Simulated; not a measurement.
# Cr2Cl2O2, a composed functional: a self-consistent calculation at fixed positions

Program: an electronic-structure code (development build), plane waves with its own PAW datasets. The cell is a known structure type with other elements put in, at an estimated volume. It was generated, and needn't be a real material.

## Input

Lengths are in Å, energies in eV and positions fractional. Keys for the starting density, mixing and convergence are left out.

```yaml
crystal:
  lattice:
    - [3.72485244, 0.0, 0.0]
    - [0.0, 3.32190015, 0.0]
    - [0.0, 0.0, 7.89196971]
  atoms:
    - { symbol: Cr, position: [0.0, 0.5, 0.122], spin: 3.0 }
    - { symbol: Cr, position: [0.5, 0.0, 0.878], spin: 3.0 }
    - { symbol: Cl, position: [0.0, 0.0, 0.32], spin: 0.0 }
    - { symbol: Cl, position: [0.5, 0.5, 0.68], spin: 0.0 }
    - { symbol: O, position: [0.0, 0.0, 0.935], spin: 0.0 }
    - { symbol: O, position: [0.5, 0.5, 0.065], spin: 0.0 }
kpoints:
  mp_grid: { grid: [3, 3, 1], shift: [0, 0, 0] }
magnetization:
  spin_polarized: true
scf:
  occupations: { method: methfessel_paxton, width: 0.028 }
hamiltonian:
  pseudopotentials: { kind: paw }
  xc:
    exchange: pbe
    correlation: pbe
    exx: [{ coeff: 0.158, omega: 0.798 }, { coeff: 0.072 }]
basis:
  ecutwfc: 420
```

## Result

The hybrid ran on the mesh above. Its free energy and density were then corrected to a 5×5×3 mesh, by adding the change that a PBE run showed between the two meshes.

- Free energy: -10053.6976 eV per cell, -1675.6163 eV per atom (its zero depends on the PAW datasets)
- Valence electrons: 54
- k-points at the start of the run: 4
- Spin: collinear
- Total spin moment of the cell: about 6.0 μB

Electrons near each atom are the smooth valence density's integral over a sphere (radii in Å: Cr 1.40, Cl 1.28, O 0.95). The spheres may overlap, only waves up to 11 Å⁻¹ are summed, and the values aren't ionic charges. The spin moments are the program's own, from other spheres that don't overlap.

| Atom | Electrons | Spin moment, μB |
|---|---|---|
| Cr 1 | 13.76 | 2.39 |
| Cr 2 | 13.76 | 2.39 |
| Cl 3 | 6.31 | -0.01 |
| Cl 4 | 6.31 | -0.01 |
| O 5 | 5.75 | 0.01 |
| O 6 | 5.75 | 0.01 |

Long-wave Fourier components of the smooth valence density, as its integral over the cell times exp(-iG·r), in electrons:

| h k l | d, Å | Re | Im |
|---|---|---|---|
| 0 0 1 | 7.892 | 23.8 | 0.00 |
| 0 0 2 | 3.946 | 1.73 | 0.00 |
| 1 0 1 | 3.369 | 0.00 | -17.2 |
| 1 0 -1 | 3.369 | 0.00 | 17.2 |
| 0 1 1 | 3.062 | 0.00 | 10.0 |
| 0 1 -1 | 3.062 | 0.00 | -10.0 |
| 1 0 2 | 2.709 | 0.00 | -6.72 |
| 1 0 -2 | 2.709 | 0.00 | 6.72 |
| 0 0 3 | 2.631 | -3.12 | 0.00 |
| 0 1 2 | 2.541 | 0.00 | 26.4 |
| 0 1 -2 | 2.541 | 0.00 | -26.4 |
| 1 1 0 | 2.479 | -3.39 | 0.00 |
| 1 -1 0 | 2.479 | -3.39 | 0.00 |
| 1 1 1 | 2.365 | -6.29 | 0.00 |

This state isn't known to be the ground state.
